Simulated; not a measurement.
# O2Sm2S, r2SCAN: a self-consistent calculation at fixed positions

Program: an electronic-structure code (development build), plane waves with its own PAW datasets. The cell is a slab in vacuum. It was generated, and needn't be a real material.

## Input

Lengths are in Å, energies in eV and positions fractional. Keys for the starting density, mixing and convergence are left out.

```yaml
crystal:
  lattice:
    - [3.790722, 0.0, 0.0]
    - [1.99136, -3.224392, 0.0]
    - [0.0, 0.0, 16.28625]
  atoms:
    - { symbol: O, position: [0.673116, 0.679716, 0.04416] }
    - { symbol: O, position: [0.286747, 0.310662, 0.366797] }
    - { symbol: Sm, position: [0.706612, 0.66052, 0.307464], spin: 5.0 }
    - { symbol: Sm, position: [0.333935, 0.36811, 0.098956], spin: 5.0 }
    - { symbol: S, position: [0.998836, 0.058876, 0.201158] }
kpoints:
  mp_grid: { grid: [6, 6, 1], shift: [0.0, 0.0, 0.0] }
magnetization:
  spin_polarized: true
scf:
  occupations: { method: fermi_dirac, width: 0.0888 }
hamiltonian:
  pseudopotentials: { kind: paw }
  xc: r2scan
basis:
  ecutwfc: 500
```

## Result

- Free energy: -18567.2880 eV per cell, -3713.4576 eV per atom (its zero depends on the PAW datasets)
- Energy extrapolated to zero smearing: -18567.2835 eV per cell
- Valence electrons: 50
- k-points at the start of the run: 20
- Spin: collinear
- Total spin moment of the cell: about 10.0 μB

Electrons near each atom are the smooth valence density's integral over a sphere (radii in Å: O 0.95, Sm 1.40, S 1.32). The spheres may overlap, only waves up to 11 Å⁻¹ are summed, and the values aren't ionic charges. The spin moments are the program's own, from other spheres that don't overlap.

| Atom | Electrons | Spin moment, μB |
|---|---|---|
| O 1 | 5.62 | -0.13 |
| O 2 | 5.64 | -0.13 |
| Sm 3 | 13.81 | 4.88 |
| Sm 4 | 13.72 | 4.96 |
| S 5 | 5.64 | -0.07 |

Long-wave Fourier components of the smooth valence density, as its integral over the cell times exp(-iG·r), in electrons:

| h k l | d, Å | Re | Im |
|---|---|---|---|
| 0 0 1 | 16.286 | 10.6 | -35.2 |
| 0 0 2 | 8.143 | -6.14 | -4.46 |
| 0 0 3 | 5.429 | 12.0 | -10.8 |
| 0 0 4 | 4.072 | -8.77 | -19.6 |
| 1 1 0 | 3.310 | -13.1 | -0.25 |
| 0 0 5 | 3.257 | -12.2 | 1.18 |
| 1 1 1 | 3.244 | -0.65 | 12.1 |
| 1 1 -1 | 3.244 | 2.01 | -4.77 |
| 1 0 0 | 3.225 | -7.42 | 0.52 |
| 0 1 0 | 3.224 | -12.2 | -0.21 |
| 1 0 1 | 3.164 | -2.03 | 1.32 |
| 1 0 -1 | 3.164 | -4.71 | -5.80 |
| 0 1 1 | 3.163 | -3.07 | 6.03 |
| 0 1 -1 | 3.163 | -3.36 | -8.71 |

This state isn't known to be the ground state. An open f shell has many self-consistent states, and a run often ends in a higher one.
